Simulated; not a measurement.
# Mn4Ge4Mg4, PBE: a self-consistent calculation at fixed positions

Program: an electronic-structure code (development build), plane waves with its own PAW datasets. The cell is strained, with displaced atoms. It was generated, and needn't be a real material.

## Input

Lengths are in Å, energies in eV and positions fractional. Keys for the starting density, mixing and convergence are left out.

```yaml
crystal:
  lattice:
    - [7.827034, 0.057129, -0.133227]
    - [0.028565, 4.133309, 0.074245]
    - [-0.109937, 0.122533, 6.508745]
  atoms:
    - { symbol: Mn, position: [0.362015, 0.243671, 0.53588] }
    - { symbol: Mn, position: [0.845591, 0.331198, 0.530281] }
    - { symbol: Mn, position: [0.156538, 0.687232, 0.505963] }
    - { symbol: Mn, position: [0.669925, 0.752901, 0.511516] }
    - { symbol: Ge, position: [0.139891, 0.20367, 0.733355] }
    - { symbol: Ge, position: [0.58651, 0.278801, 0.74133] }
    - { symbol: Ge, position: [0.365125, 0.730862, 0.219933] }
    - { symbol: Ge, position: [0.886135, 0.730418, 0.217187] }
    - { symbol: Mg, position: [0.10768, 0.30843, 0.135652] }
    - { symbol: Mg, position: [0.660818, 0.200387, 0.15329] }
    - { symbol: Mg, position: [0.323838, 0.717772, 0.812308] }
    - { symbol: Mg, position: [0.871973, 0.773541, 0.809541] }
kpoints:
  mp_grid: { grid: [3, 4, 3], shift: [0.5, 0.0, 0.0] }
magnetization:
  spin_polarized: false
scf:
  occupations: { method: fermi_dirac }
  lower_state_search: "off"
hamiltonian:
  pseudopotentials: { kind: paw }
  xc: pbe
basis:
  ecutwfc: 420
```

## Result

- Free energy: -40467.4917 eV per cell, -3372.2910 eV per atom (its zero depends on the PAW datasets)
- Energy extrapolated to zero smearing: -40467.2786 eV per cell
- Valence electrons: 156
- k-points at the start of the run: 19
- Spin: not polarised

Electrons near each atom are the smooth valence density's integral over a sphere (radii in Å: Mn 1.40, Ge 1.40, Mg 1.40). The spheres may overlap, only waves up to 11 Å⁻¹ are summed, and the values aren't ionic charges.

| Atom | Electrons |
|---|---|
| Mn 1 | 14.84 |
| Mn 2 | 14.65 |
| Mn 3 | 14.62 |
| Mn 4 | 14.62 |
| Ge 5 | 13.40 |
| Ge 6 | 13.27 |
| Ge 7 | 12.86 |
| Ge 8 | 13.08 |
| Mg 9 | 9.01 |
| Mg 10 | 8.94 |
| Mg 11 | 9.31 |
| Mg 12 | 9.14 |

Long-wave Fourier components of the smooth valence density, as its integral over the cell times exp(-iG·r), in electrons:

| h k l | d, Å | Re | Im |
|---|---|---|---|
| 1 0 0 | 7.823 | 2.82 | -2.62 |
| 0 0 1 | 6.503 | -33.6 | 10.2 |
| 1 0 -1 | 5.087 | -2.27 | 2.80 |
| 1 0 1 | 4.918 | 7.53 | -4.59 |
| 0 1 0 | 4.131 | -12.4 | 1.82 |
| 2 0 0 | 3.912 | -20.9 | 2.53 |
| 1 1 0 | 3.676 | -4.80 | 7.39 |
| 1 -1 0 | 3.630 | -4.26 | -4.33 |
| 0 1 1 | 3.547 | 27.1 | 3.78 |
| 0 1 -1 | 3.430 | -11.0 | -0.79 |
| 2 0 -1 | 3.404 | 1.08 | 2.71 |
| 2 0 1 | 3.302 | 25.6 | -1.38 |
| 0 0 2 | 3.251 | -11.2 | -26.3 |
| 1 -1 -1 | 3.237 | -8.83 | -4.73 |

This state isn't known to be the ground state.
